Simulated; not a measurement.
# Ge2Rh2Lu, PBE: a self-consistent calculation at fixed positions

Program: an electronic-structure code (development build), plane waves with its own PAW datasets. The cell is a known structure type with other elements put in, at an estimated volume. It was generated, and needn't be a real material.

## Input

Lengths are in Å, energies in eV and positions fractional. Keys for the starting density, mixing and convergence are left out.

```yaml
crystal:
  lattice:
    - [2.057573, 3.56382, 0.0]
    - [-2.057573, 3.56382, 0.0]
    - [0.0, 0.0, 6.716203]
  atoms:
    - { symbol: Ge, position: [0.3333, 0.3334, 0.27192] }
    - { symbol: Ge, position: [0.6667, 0.6666, 0.72808] }
    - { symbol: Rh, position: [0.3333, 0.3334, 0.6387] }
    - { symbol: Rh, position: [0.6667, 0.6666, 0.3613] }
    - { symbol: Lu, position: [0.0, 0.0, 0.0] }
kpoints:
  mp_grid: { grid: [5, 5, 3], shift: [0.0, 0.0, 0.0] }
magnetization:
  spin_polarized: false
scf:
  occupations: { method: fermi_dirac }
  lower_state_search: "off"
hamiltonian:
  pseudopotentials: { kind: paw }
  xc: pbe
basis:
  ecutwfc: 420
```

## Result

- Free energy: -36131.3125 eV per cell, -7226.2625 eV per atom (its zero depends on the PAW datasets)
- Energy extrapolated to zero smearing: -36131.2592 eV per cell
- Valence electrons: 87
- k-points at the start of the run: 24
- Spin: not polarised

Electrons near each atom are the smooth valence density's integral over a sphere (radii in Å: Ge 1.40, Rh 1.40, Lu 1.40). The spheres may overlap, only waves up to 11 Å⁻¹ are summed, and the values aren't ionic charges.

| Atom | Electrons |
|---|---|
| Ge 1 | 13.31 |
| Ge 2 | 13.31 |
| Rh 3 | 16.33 |
| Rh 4 | 16.33 |
| Lu 5 | 22.76 |

Long-wave Fourier components of the smooth valence density, as the integral over the cell of the density times exp(-iG·r), in electrons:

| h k l | d, Å | Re | Im |
|---|---|---|---|
| 0 0 1 | 6.716 | -0.61 | 0.00 |
| 0 1 0 | 3.564 | -3.99 | 0.00 |
| 1 0 0 | 3.564 | -3.96 | 0.00 |
| 1 1 0 | 3.564 | -3.96 | 0.00 |
| 0 0 2 | 3.358 | -5.61 | 0.00 |
| 0 1 1 | 3.148 | 23.8 | 0.00 |
| 0 1 -1 | 3.148 | 28.3 | 0.00 |
| 1 0 1 | 3.148 | 23.8 | 0.00 |
| 1 0 -1 | 3.148 | 28.3 | 0.00 |
| 1 1 1 | 3.148 | 28.3 | 0.00 |
| 1 1 -1 | 3.148 | 23.8 | 0.00 |
| 0 1 2 | 2.444 | 13.8 | 0.00 |
| 0 1 -2 | 2.444 | 35.5 | 0.00 |
| 1 0 2 | 2.444 | 13.8 | 0.00 |

This state isn't known to be the ground state.
